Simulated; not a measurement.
# S2Nd2, r2SCAN: a self-consistent calculation at fixed positions

Program: an electronic-structure code (development build), plane waves with its own PAW datasets. The cell is a known structure type with other elements put in, at an estimated volume. It was generated, and needn't be a real material.

## Input

Lengths are in Å, energies in eV and positions fractional. Keys for the starting density, mixing and convergence are left out.

```yaml
crystal:
  lattice:
    - [2.884684, 2.884684, 5.769368]
    - [5.769368, 2.884684, 2.884684]
    - [2.884684, 5.769368, 2.884684]
  atoms:
    - { symbol: S, position: [0.25, 0.25, 0.25] }
    - { symbol: S, position: [0.75, 0.75, 0.75] }
    - { symbol: Nd, position: [0.0, 0.0, 0.0], spin: 3.0 }
    - { symbol: Nd, position: [0.5, 0.5, 0.5], spin: 3.0 }
kpoints:
  mp_grid: { grid: [5, 5, 5], shift: [0.0, 0.0, 0.0] }
magnetization:
  spin_polarized: true
scf:
  occupations: { method: cold, width: 0.0899 }
hamiltonian:
  pseudopotentials: { kind: paw }
  xc: r2scan
basis:
  ecutwfc: 500
```

## Result

- Free energy: -16512.0767 eV per cell, -4128.0192 eV per atom (its zero depends on the PAW datasets)
- Energy extrapolated to zero smearing: -16512.0763 eV per cell
- Valence electrons: 40
- k-points at the start of the run: 19
- Spin: collinear
- Total spin moment of the cell: about 7.4 μB

Electrons near each atom are the smooth valence density's integral over a sphere (radii in Å: S 1.32, Nd 1.40). The spheres may overlap, only waves up to 11 Å⁻¹ are summed, and the values aren't ionic charges. The spin moments are the program's own, from other spheres that don't overlap.

| Atom | Electrons | Spin moment, μB |
|---|---|---|
| S 1 | 5.49 | -0.03 |
| S 2 | 5.49 | -0.03 |
| Nd 3 | 11.61 | 3.45 |
| Nd 4 | 11.61 | 3.45 |

Long-wave Fourier components of the smooth valence density, as its integral over the cell times exp(-iG·r), in electrons:

| h k l | d, Å | Re | Im |
|---|---|---|---|
| 1 0 1 | 3.331 | 8.61 | 0.00 |
| 0 1 1 | 3.331 | 8.61 | 0.00 |
| 1 1 0 | 3.331 | 8.61 | 0.00 |
| 2 2 2 | 3.331 | 8.62 | 0.00 |
| 1 1 2 | 2.885 | 17.7 | 0.00 |
| 1 2 1 | 2.885 | 17.7 | 0.00 |
| 2 1 1 | 2.885 | 17.7 | 0.00 |
| 3 2 3 | 2.040 | 8.56 | 0.00 |
| 1 -1 0 | 2.040 | 8.51 | 0.00 |
| 0 1 -1 | 2.040 | 8.51 | 0.00 |
| 1 0 -1 | 2.040 | 8.51 | 0.00 |
| 2 3 3 | 2.040 | 8.56 | 0.00 |
| 3 3 2 | 2.040 | 8.56 | 0.00 |
| 3 1 2 | 1.740 | 3.77 | 0.00 |

This state isn't known to be the ground state. An open f shell has many self-consistent states, and a run often ends in a higher one.
